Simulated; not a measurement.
# O4Gd2Na2, PBE: a self-consistent calculation at fixed positions

Program: an electronic-structure code (development build), plane waves with its own PAW datasets. The cell is strained, with displaced atoms. It was generated, and needn't be a real material.

## Input

Lengths are in Å, energies in eV and positions fractional. Keys for the starting density, mixing and convergence are left out.

```yaml
crystal:
  lattice:
    - [0.006237, 4.686779, 0.001787]
    - [4.69537, 0.006237, 0.008453]
    - [2.341265, 2.344492, -5.29309]
  atoms:
    - { symbol: O, position: [0.200393, 0.214509, 0.570351] }
    - { symbol: O, position: [0.980389, 0.495531, 0.053056] }
    - { symbol: O, position: [0.510211, 0.066938, 0.940058] }
    - { symbol: O, position: [0.777472, 0.810492, 0.44433] }
    - { symbol: Gd, position: [0.985979, 0.988016, 0.020168] }
    - { symbol: Gd, position: [0.741349, 0.252105, 0.502995] }
    - { symbol: Na, position: [0.515855, 0.470094, 0.999614] }
    - { symbol: Na, position: [0.226132, 0.75093, 0.516602] }
kpoints:
  mp_grid: { grid: [4, 4, 4], shift: [0.5, 0.5, 0.0] }
magnetization:
  spin_polarized: false
scf:
  occupations: { method: fermi_dirac }
  lower_state_search: "off"
hamiltonian:
  pseudopotentials: { kind: paw }
  xc: pbe
basis:
  ecutwfc: 420
```

## Result

- Free energy: -23903.3842 eV per cell, -2987.9230 eV per atom (its zero depends on the PAW datasets)
- Energy extrapolated to zero smearing: -23902.6074 eV per cell
- Valence electrons: 78
- k-points at the start of the run: 32
- Spin: not polarised

Electrons near each atom are the smooth valence density's integral over a sphere (radii in Å: O 0.95, Gd 1.40, Na 1.40). The spheres may overlap, only waves up to 11 Å⁻¹ are summed, and the values aren't ionic charges.

| Atom | Electrons |
|---|---|
| O 1 | 5.63 |
| O 2 | 5.64 |
| O 3 | 5.65 |
| O 4 | 5.66 |
| Gd 5 | 15.96 |
| Gd 6 | 15.94 |
| Na 7 | 8.55 |
| Na 8 | 8.44 |

Long-wave Fourier components of the smooth valence density, as its integral over the cell times exp(-iG·r), in electrons:

| h k l | d, Å | Re | Im |
|---|---|---|---|
| 0 0 1 | 5.298 | 0.12 | 0.00 |
| 0 1 0 | 4.298 | 8.52 | -8.86 |
| 1 0 0 | 4.287 | 8.76 | 8.96 |
| 0 1 1 | 4.287 | 6.78 | 5.00 |
| 1 0 1 | 4.285 | 7.76 | -8.34 |
| 1 1 1 | 3.321 | -0.05 | 1.42 |
| 1 -1 0 | 3.313 | 0.02 | -4.40 |
| 0 1 -1 | 2.828 | -2.71 | -0.19 |
| 1 0 -1 | 2.822 | -2.90 | 2.38 |
| 1 0 2 | 2.820 | -1.44 | -2.51 |
| 1 1 0 | 2.818 | 17.1 | 5.00 |
| 0 1 2 | 2.818 | 0.87 | -1.85 |
| 1 -1 1 | 2.811 | 17.3 | -4.83 |
| 1 1 2 | 2.810 | 16.4 | 1.17 |

This state isn't known to be the ground state.
